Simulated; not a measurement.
# Hf6Si6Ni3Rh, r2SCAN: a self-consistent calculation at fixed positions

Program: an electronic-structure code (development build), plane waves with its own PAW datasets. The cell is a crystal's, with a point defect. It was generated, and needn't be a real material.

## Input

Lengths are in Å, energies in eV and positions fractional. Keys for the starting density, mixing and convergence are left out.

```yaml
crystal:
  lattice:
    - [3.960309, 0.019969, 0.017606]
    - [1.954452, -5.011963, 0.039166]
    - [-0.059756, 0.080069, -13.407642]
  atoms:
    - { symbol: Hf, position: [0.11132, 0.79045, 0.744165] }
    - { symbol: Hf, position: [0.809904, 0.263261, 0.255445] }
    - { symbol: Si, position: [0.822089, 0.319125, 0.768736] }
    - { symbol: Si, position: [0.122387, 0.631675, 0.242678] }
    - { symbol: Si, position: [0.218467, 0.763843, 0.957884] }
    - { symbol: Si, position: [0.88291, 0.237024, 0.459582] }
    - { symbol: Si, position: [0.868773, 0.182573, 0.044364] }
    - { symbol: Si, position: [0.084065, 0.807937, 0.531741] }
    - { symbol: Ni, position: [0.672523, 0.551496, 0.908558] }
    - { symbol: Rh, position: [0.275644, 0.460391, 0.411704] }
    - { symbol: Ni, position: [0.341083, 0.411455, 0.077023] }
    - { symbol: Ni, position: [0.725095, 0.553198, 0.599218] }
    - { symbol: Hf, position: [0.402808, 0.192152, 0.874616] }
    - { symbol: Hf, position: [0.589508, 0.862679, 0.359185] }
    - { symbol: Hf, position: [0.570765, 0.847413, 0.114672] }
    - { symbol: Hf, position: [0.491235, 0.145667, 0.615701] }
kpoints:
  mp_grid: { grid: [5, 4, 2], shift: [0.5, 0.5, 0.0] }
magnetization:
  spin_polarized: false
scf:
  occupations: { method: gaussian, width: 0.1595 }
  lower_state_search: "off"
hamiltonian:
  pseudopotentials: { kind: paw }
  xc: r2scan
basis:
  ecutwfc: 500
```

## Result

- Free energy: -122193.0979 eV per cell, -7637.0686 eV per atom (its zero depends on the PAW datasets)
- Energy extrapolated to zero smearing: -122193.0509 eV per cell
- Valence electrons: 251
- k-points at the start of the run: 20
- Spin: not polarised

Electrons near each atom are the smooth valence density's integral over a sphere (radii in Å: Hf 1.40, Si 1.40, Ni 1.38, Rh 1.40). The spheres may overlap, only waves up to 11 Å⁻¹ are summed, and the values aren't ionic charges.

| Atom | Electrons |
|---|---|
| Hf 1 | 23.84 |
| Hf 2 | 23.96 |
| Si 3 | 3.85 |
| Si 4 | 3.71 |
| Si 5 | 4.30 |
| Si 6 | 3.85 |
| Si 7 | 3.85 |
| Si 8 | 3.72 |
| Ni 9 | 18.33 |
| Rh 10 | 16.69 |
| Ni 11 | 18.04 |
| Ni 12 | 17.74 |
| Hf 13 | 24.05 |
| Hf 14 | 23.94 |
| Hf 15 | 23.94 |
| Hf 16 | 23.94 |

Long-wave Fourier components of the smooth valence density, as its integral over the cell times exp(-iG·r), in electrons:

| h k l | d, Å | Re | Im |
|---|---|---|---|
| 0 0 1 | 13.406 | 2.75 | 1.20 |
| 0 0 2 | 6.703 | -12.7 | -0.29 |
| 0 1 0 | 5.021 | -6.48 | -6.01 |
| 0 1 -1 | 4.721 | -2.97 | -2.32 |
| 0 1 1 | 4.684 | -7.36 | -3.65 |
| 0 0 3 | 4.469 | 12.4 | 5.90 |
| 0 1 -2 | 4.042 | -27.0 | 1.04 |
| 0 1 2 | 3.996 | -18.9 | -8.99 |
| 1 0 0 | 3.697 | -60.8 | 15.6 |
| 1 1 0 | 3.671 | -24.9 | 11.0 |
| 1 0 -1 | 3.567 | -33.9 | -16.3 |
| 1 0 1 | 3.560 | 12.3 | -2.98 |
| 1 1 -1 | 3.552 | 17.8 | -10.3 |
| 1 1 1 | 3.529 | -13.6 | 0.35 |

This state isn't known to be the ground state.
